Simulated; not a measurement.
# Cl7Be4, PBE: a self-consistent calculation at fixed positions

Program: an electronic-structure code (development build), plane waves with its own PAW datasets. The cell is a crystal's, with a point defect. It was generated, and needn't be a real material.

## Input

Lengths are in Å, energies in eV and positions fractional. Keys for the starting density, mixing and convergence are left out.

```yaml
crystal:
  lattice:
    - [-2.703901, -5.01444, 7.931294]
    - [5.123172, 0.033807, -0.074786]
    - [2.555969, 5.077323, 2.633234]
  atoms:
    - { symbol: Cl, position: [0.430603, 0.066833, 0.659178] }
    - { symbol: Cl, position: [0.92701, 0.117488, 0.13721] }
    - { symbol: Cl, position: [0.048608, 0.901235, 0.837933] }
    - { symbol: Cl, position: [0.536515, 0.890551, 0.29421] }
    - { symbol: Cl, position: [0.782996, 0.312144, 0.61019] }
    - { symbol: Cl, position: [0.193552, 0.71352, 0.394567] }
    - { symbol: Cl, position: [0.688917, 0.662318, 0.912685] }
    - { symbol: Be, position: [0.109662, 0.037029, 0.085855] }
    - { symbol: Be, position: [0.610655, 0.971162, 0.611039] }
    - { symbol: Be, position: [0.399421, 0.073172, 0.363678] }
    - { symbol: Be, position: [0.87607, 0.967605, 0.899128] }
kpoints:
  mp_grid: { grid: [2, 4, 3], shift: [0.5, 0.0, 0.0] }
magnetization:
  spin_polarized: false
scf:
  occupations: { method: fermi_dirac, width: 0.0315 }
  lower_state_search: "off"
hamiltonian:
  pseudopotentials: { kind: paw }
  xc: pbe
basis:
  ecutwfc: 420
```

## Result

- Free energy: -7938.5622 eV per cell, -721.6875 eV per atom (its zero depends on the PAW datasets)
- Energy extrapolated to zero smearing: -7938.5530 eV per cell
- Valence electrons: 57
- k-points at the start of the run: 12
- Spin: not polarised

Electrons near each atom are the smooth valence density's integral over a sphere (radii in Å: Cl 1.28, Be 1.31). The spheres may overlap, only waves up to 11 Å⁻¹ are summed, and the values aren't ionic charges.

| Atom | Electrons |
|---|---|
| Cl 1 | 6.37 |
| Cl 2 | 6.35 |
| Cl 3 | 6.37 |
| Cl 4 | 6.25 |
| Cl 5 | 6.28 |
| Cl 6 | 6.21 |
| Cl 7 | 6.30 |
| Be 8 | 2.28 |
| Be 9 | 2.32 |
| Be 10 | 2.42 |
| Be 11 | 2.86 |

Long-wave Fourier components of the smooth valence density, as its integral over the cell times exp(-iG·r), in electrons:

| h k l | d, Å | Re | Im |
|---|---|---|---|
| 1 0 0 | 9.310 | 0.82 | 6.11 |
| 0 0 1 | 5.704 | -1.72 | 2.86 |
| 1 0 -1 | 5.044 | 13.5 | 5.49 |
| 1 0 1 | 4.702 | 3.63 | 5.90 |
| 2 0 0 | 4.655 | 3.54 | -2.10 |
| 1 -1 -1 | 4.591 | 7.14 | -1.38 |
| 0 1 0 | 4.543 | 14.8 | 5.05 |
| 1 -1 0 | 4.535 | -6.07 | -1.53 |
| 0 1 1 | 4.461 | 4.40 | 1.98 |
| 2 -1 -1 | 3.843 | -1.99 | 2.13 |
| 2 0 -1 | 3.754 | 5.06 | 0.78 |
| 1 1 0 | 3.743 | 4.45 | -5.17 |
| 2 -1 0 | 3.730 | 1.49 | 4.38 |
| 1 1 1 | 3.625 | 2.22 | -3.26 |

This state isn't known to be the ground state.
